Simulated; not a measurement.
# Dy4Pt4Si4, PBE: a self-consistent calculation at fixed positions

Program: an electronic-structure code (development build), plane waves with its own PAW datasets. The cell is strained, with displaced atoms. It was generated, and needn't be a real material.

## Input

Lengths are in Å, energies in eV and positions fractional. Keys for the starting density, mixing and convergence are left out.

```yaml
crystal:
  lattice:
    - [6.725638, -0.028773, 0.002574]
    - [-0.017604, 4.083397, -0.027044]
    - [0.002749, -0.047199, 7.139835]
  atoms:
    - { symbol: Dy, position: [0.9925, 0.315478, 0.721907] }
    - { symbol: Dy, position: [0.525895, 0.744696, 0.183264] }
    - { symbol: Dy, position: [0.4998, 0.264118, 0.782039] }
    - { symbol: Dy, position: [0.969478, 0.762965, 0.283517] }
    - { symbol: Pt, position: [0.175713, 0.165874, 0.080797] }
    - { symbol: Pt, position: [0.314787, 0.7344, 0.570527] }
    - { symbol: Pt, position: [0.733996, 0.258351, 0.438793] }
    - { symbol: Pt, position: [0.789435, 0.754474, 0.9111] }
    - { symbol: Si, position: [0.268276, 0.196121, 0.43557] }
    - { symbol: Si, position: [0.230878, 0.751516, 0.941211] }
    - { symbol: Si, position: [0.802038, 0.275308, 0.05344] }
    - { symbol: Si, position: [0.669985, 0.754486, 0.60119] }
kpoints:
  mp_grid: { grid: [3, 5, 3], shift: [0.0, 0.0, 0.5] }
magnetization:
  spin_polarized: false
scf:
  occupations: { method: fermi_dirac }
  lower_state_search: "off"
hamiltonian:
  pseudopotentials: { kind: paw }
  xc: pbe
basis:
  ecutwfc: 420
```

## Result

- Free energy: -95049.5167 eV per cell, -7920.7931 eV per atom (its zero depends on the PAW datasets)
- Energy extrapolated to zero smearing: -95048.1506 eV per cell
- Valence electrons: 168
- k-points at the start of the run: 23
- Spin: not polarised

Electrons near each atom are the smooth valence density's integral over a sphere (radii in Å: Dy 1.40, Pt 1.40, Si 1.40). The spheres may overlap, only waves up to 11 Å⁻¹ are summed, and the values aren't ionic charges.

| Atom | Electrons |
|---|---|
| Dy 1 | 18.31 |
| Dy 2 | 18.19 |
| Dy 3 | 18.31 |
| Dy 4 | 18.29 |
| Pt 5 | 17.58 |
| Pt 6 | 17.50 |
| Pt 7 | 17.35 |
| Pt 8 | 17.66 |
| Si 9 | 3.99 |
| Si 10 | 4.47 |
| Si 11 | 4.20 |
| Si 12 | 4.19 |

Long-wave Fourier components of the smooth valence density, as its integral over the cell times exp(-iG·r), in electrons:

| h k l | d, Å | Re | Im |
|---|---|---|---|
| 0 0 1 | 7.139 | 2.75 | 3.68 |
| 1 0 0 | 6.726 | 2.61 | 9.12 |
| 1 0 1 | 4.897 | 3.11 | -5.02 |
| 1 0 -1 | 4.894 | 0.16 | 4.96 |
| 0 1 0 | 4.083 | -1.08 | 3.19 |
| 0 0 2 | 3.570 | -15.7 | -4.83 |
| 0 1 -1 | 3.565 | -21.9 | 14.7 |
| 0 1 1 | 3.524 | 35.8 | -6.90 |
| 1 -1 0 | 3.503 | 2.51 | -0.38 |
| 1 1 0 | 3.477 | -1.53 | -11.0 |
| 2 0 0 | 3.363 | 10.6 | 4.10 |
| 1 -1 1 | 3.160 | 34.1 | -12.8 |
| 1 0 2 | 3.154 | -33.1 | 2.61 |
| 1 0 -2 | 3.152 | 27.2 | -10.3 |

This state isn't known to be the ground state.
